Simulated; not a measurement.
# GdAuPd3, r2SCAN: a self-consistent calculation at fixed positions

Program: an electronic-structure code (development build), plane waves with its own PAW datasets. The cell is a known structure type with other elements put in, at an estimated volume. It was generated, and needn't be a real material.

## Input

Lengths are in Å, energies in eV and positions fractional. Keys for the starting density, mixing and convergence are left out.

```yaml
crystal:
  lattice:
    - [4.306387, 0.0, 0.0]
    - [0.0, 4.306387, 0.0]
    - [0.0, 0.0, 4.306387]
  atoms:
    - { symbol: Gd, position: [0.0, 0.0, 0.0] }
    - { symbol: Au, position: [0.5, 0.5, 0.5] }
    - { symbol: Pd, position: [0.0, 0.5, 0.5] }
    - { symbol: Pd, position: [0.5, 0.0, 0.5] }
    - { symbol: Pd, position: [0.5, 0.5, 0.0] }
kpoints:
  mp_grid: { grid: [4, 4, 4], shift: [0.5, 0.5, 0.5] }
magnetization:
  spin_polarized: false
scf:
  occupations: { method: fermi_dirac }
  lower_state_search: standard
hamiltonian:
  pseudopotentials: { kind: paw }
  xc: r2scan
basis:
  ecutwfc: 500
```

## Result

- Free energy: -43450.2264 eV per cell, -8690.0453 eV per atom (its zero depends on the PAW datasets)
- Energy extrapolated to zero smearing: -43450.1422 eV per cell
- Valence electrons: 91
- k-points at the start of the run: 32 (the crystal's symmetry wasn't imposed)
- Spin: not polarised

Electrons near each atom are the smooth valence density's integral over a sphere (radii in Å: Gd 1.40, Au 1.40, Pd 1.40). The spheres may overlap, only waves up to 11 Å⁻¹ are summed, and the values aren't ionic charges.

| Atom | Electrons |
|---|---|
| Gd 1 | 15.90 |
| Au 2 | 20.12 |
| Pd 3 | 18.29 |
| Pd 4 | 18.29 |
| Pd 5 | 18.29 |

Long-wave Fourier components of the smooth valence density, as its integral over the cell times exp(-iG·r), in electrons:

| h k l | d, Å | Re | Im |
|---|---|---|---|
| 0 0 1 | 4.306 | -15.9 | 0.00 |
| 0 1 0 | 4.306 | -15.9 | 0.00 |
| 1 0 0 | 4.306 | -15.9 | 0.00 |
| 0 1 1 | 3.045 | 10.7 | 0.00 |
| 0 1 -1 | 3.045 | 10.7 | 0.00 |
| 1 0 1 | 3.045 | 10.7 | 0.00 |
| 1 0 -1 | 3.045 | 10.7 | 0.00 |
| 1 1 0 | 3.045 | 10.7 | 0.00 |
| 1 -1 0 | 3.045 | 10.7 | 0.00 |
| 1 1 1 | 2.486 | 28.6 | 0.00 |
| 1 1 -1 | 2.486 | 28.6 | 0.00 |
| 1 -1 1 | 2.486 | 28.6 | 0.00 |
| 1 -1 -1 | 2.486 | 28.6 | 0.00 |
| 0 0 2 | 2.153 | 40.2 | 0.00 |

This state isn't known to be the ground state.
